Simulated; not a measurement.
# NSeSr2, PBE: a self-consistent calculation at fixed positions

Program: an electronic-structure code (development build), plane waves with its own PAW datasets. The cell is a known structure type with other elements put in, then strained and with its atoms displaced. It was generated, and needn't be a real material.

## Input

Lengths are in Å, energies in eV and positions fractional. Keys for the starting density, mixing and convergence are left out.

```yaml
crystal:
  lattice:
    - [1.982914, 3.396364, -0.031293]
    - [-1.981757, 3.395696, -0.006783]
    - [-0.044293, -2.3034, 7.197166]
  atoms:
    - { symbol: "N", position: [0.582049, 0.407131, 0.485875] }
    - { symbol: Se, position: [0.995779, 0.029276, 0.964116] }
    - { symbol: Sr, position: [0.20334, 0.1917, 0.686199] }
    - { symbol: Sr, position: [0.793051, 0.72819, 0.303405] }
kpoints:
  mp_grid: { grid: [5, 5, 3], shift: [0.0, 0.5, 0.0] }
magnetization:
  spin_polarized: false
scf:
  occupations: { method: fermi_dirac }
  lower_state_search: "off"
hamiltonian:
  pseudopotentials: { kind: paw }
  xc: pbe
basis:
  ecutwfc: 420
```

## Result

- Free energy: -12944.7848 eV per cell, -3236.1962 eV per atom (its zero depends on the PAW datasets)
- Energy extrapolated to zero smearing: -12944.6969 eV per cell
- Valence electrons: 41
- k-points at the start of the run: 38
- Spin: not polarised

Electrons near each atom are the smooth valence density's integral over a sphere (radii in Å: N 1.02, Se 1.40, Sr 1.40). The spheres may overlap, only waves up to 11 Å⁻¹ are summed, and the values aren't ionic charges.

| Atom | Electrons |
|---|---|
| N 1 | 4.63 |
| Se 2 | 14.98 |
| Sr 3 | 8.20 |
| Sr 4 | 8.10 |

Long-wave Fourier components of the smooth valence density, as its integral over the cell times exp(-iG·r), in electrons:

| h k l | d, Å | Re | Im |
|---|---|---|---|
| 0 0 1 | 7.184 | 3.67 | 2.74 |
| 0 0 2 | 3.592 | 6.62 | 5.47 |
| 0 1 0 | 3.384 | 9.51 | -4.06 |
| 1 0 0 | 3.373 | 11.3 | 2.28 |
| 1 1 -1 | 3.360 | 6.70 | -4.35 |
| 1 0 -1 | 3.279 | 4.16 | -4.21 |
| 0 1 -1 | 3.258 | 4.19 | -4.96 |
| 1 1 0 | 3.229 | 5.99 | -3.98 |
| 0 1 1 | 2.896 | 20.9 | 4.86 |
| 1 1 -2 | 2.887 | 20.3 | -4.84 |
| 1 0 1 | 2.869 | 20.4 | 1.50 |
| 1 0 -2 | 2.703 | 10.4 | -2.38 |
| 0 1 -2 | 2.674 | 9.82 | -6.31 |
| 1 1 1 | 2.653 | 12.2 | 1.80 |

This state isn't known to be the ground state.
